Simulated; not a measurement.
# PtP6Zn, r2SCAN: a self-consistent calculation at fixed positions

Program: an electronic-structure code (development build), plane waves with its own PAW datasets. The cell is a known structure type with other elements put in, then strained and with its atoms displaced. It was generated, and needn't be a real material.

## Input

Lengths are in Å, energies in eV and positions fractional. Keys for the starting density, mixing and convergence are left out.

```yaml
crystal:
  lattice:
    - [2.746686, 4.803088, -0.007216]
    - [-2.805564, 4.837082, 0.006421]
    - [0.007011, -3.213815, 5.108759]
  atoms:
    - { symbol: Pt, position: [0.008529, 0.001635, 0.00575] }
    - { symbol: P, position: [0.23854, 0.649775, 0.759215] }
    - { symbol: P, position: [0.864428, 0.239401, 0.741608] }
    - { symbol: P, position: [0.633458, 0.867282, 0.745184] }
    - { symbol: P, position: [0.755965, 0.363643, 0.263718] }
    - { symbol: P, position: [0.132122, 0.768974, 0.255942] }
    - { symbol: P, position: [0.352778, 0.129489, 0.260846] }
    - { symbol: Zn, position: [0.516447, 0.493049, 0.50768] }
kpoints:
  mp_grid: { grid: [4, 4, 4], shift: [0.5, 0.5, 0.0] }
magnetization:
  spin_polarized: false
scf:
  occupations: { method: fermi_dirac, width: 0.0795 }
  lower_state_search: "off"
hamiltonian:
  pseudopotentials: { kind: paw }
  xc: r2scan
basis:
  ecutwfc: 500
```

## Result

- Free energy: -20404.4734 eV per cell, -2550.5592 eV per atom (its zero depends on the PAW datasets)
- Energy extrapolated to zero smearing: -20404.4209 eV per cell
- Valence electrons: 60
- k-points at the start of the run: 32
- Spin: not polarised

Electrons near each atom are the smooth valence density's integral over a sphere (radii in Å: Pt 1.40, P 1.39, Zn 1.40). The spheres may overlap, only waves up to 11 Å⁻¹ are summed, and the values aren't ionic charges.

| Atom | Electrons |
|---|---|
| Pt 1 | 18.68 |
| P 2 | 4.92 |
| P 3 | 4.84 |
| P 4 | 4.70 |
| P 5 | 4.81 |
| P 6 | 4.81 |
| P 7 | 5.00 |
| Zn 8 | 12.83 |

Long-wave Fourier components of the smooth valence density, as its integral over the cell times exp(-iG·r), in electrons:

| h k l | d, Å | Re | Im |
|---|---|---|---|
| 0 0 1 | 5.108 | 3.67 | -0.02 |
| 0 1 0 | 4.618 | 5.06 | -0.41 |
| 1 1 -1 | 4.598 | 4.91 | 0.05 |
| 1 0 0 | 4.563 | 4.65 | 0.17 |
| 0 1 -1 | 4.082 | 25.7 | 1.68 |
| 1 1 0 | 4.080 | 26.0 | -1.92 |
| 1 0 -1 | 4.067 | 25.8 | -1.00 |
| 0 1 1 | 3.009 | 17.5 | -0.28 |
| 1 1 -2 | 2.999 | 17.5 | 0.48 |
| 1 0 1 | 2.985 | 17.4 | -2.58 |
| 1 2 -1 | 2.796 | 14.5 | -0.15 |
| 1 -1 0 | 2.776 | 14.2 | -1.88 |
| 2 1 -1 | 2.766 | 14.1 | -2.19 |
| 1 0 -2 | 2.586 | 1.16 | 0.33 |

This state isn't known to be the ground state.
